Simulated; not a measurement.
# Co2TbB2, PBE: a self-consistent calculation at fixed positions

Program: an electronic-structure code (development build), plane waves with its own PAW datasets. The cell is strained, with displaced atoms. It was generated, and needn't be a real material.

## Input

Lengths are in Å, energies in eV and positions fractional. Keys for the starting density, mixing and convergence are left out.

```yaml
crystal:
  lattice:
    - [-0.005713, 3.641319, 0.007611]
    - [3.695441, -0.005713, 0.007581]
    - [1.834827, 1.807726, -4.840807]
  atoms:
    - { symbol: Co, position: [0.752006, 0.273351, 0.482183] }
    - { symbol: Co, position: [0.249, 0.726769, 0.556881] }
    - { symbol: Tb, position: [0.00061, 0.003051, 0.978852] }
    - { symbol: B, position: [0.379367, 0.369017, 0.248033] }
    - { symbol: B, position: [0.631154, 0.654111, 0.772673] }
kpoints:
  mp_grid: { grid: [5, 5, 4], shift: [0.5, 0.5, 0.5] }
magnetization:
  spin_polarized: false
scf:
  occupations: { method: fermi_dirac }
  lower_state_search: "off"
hamiltonian:
  pseudopotentials: { kind: paw }
  xc: pbe
basis:
  ecutwfc: 420
```

## Result

- Free energy: -20503.7781 eV per cell, -4100.7556 eV per atom (its zero depends on the PAW datasets)
- Energy extrapolated to zero smearing: -20503.3501 eV per cell
- Valence electrons: 59
- k-points at the start of the run: 50
- Spin: not polarised

Electrons near each atom are the smooth valence density's integral over a sphere (radii in Å: Co 1.39, Tb 1.40, B 1.15). The spheres may overlap, only waves up to 11 Å⁻¹ are summed, and the values aren't ionic charges.

| Atom | Electrons |
|---|---|
| Co 1 | 16.90 |
| Co 2 | 16.96 |
| Tb 3 | 16.96 |
| B 4 | 2.57 |
| B 5 | 2.71 |

Long-wave Fourier components of the smooth valence density, as its integral over the cell times exp(-iG·r), in electrons:

| h k l | d, Å | Re | Im |
|---|---|---|---|
| 0 0 1 | 4.848 | -13.5 | 5.61 |
| 0 1 0 | 3.458 | 6.84 | -0.06 |
| 0 1 1 | 3.448 | 7.63 | 2.14 |
| 1 0 0 | 3.414 | 10.8 | 0.05 |
| 1 0 1 | 3.404 | 16.1 | 1.13 |
| 1 -1 0 | 2.598 | -10.7 | 0.31 |
| 1 1 1 | 2.590 | -10.7 | 3.67 |
| 0 1 -1 | 2.438 | 19.1 | -0.43 |
| 0 1 2 | 2.428 | 17.0 | 0.43 |
| 0 0 2 | 2.424 | 26.5 | -2.04 |
| 1 0 -1 | 2.422 | 5.33 | -1.89 |
| 1 0 2 | 2.412 | 0.70 | 4.72 |
| 1 -1 -1 | 2.290 | 30.2 | 1.50 |
| 1 1 0 | 2.290 | 29.8 | -0.27 |

This state isn't known to be the ground state.
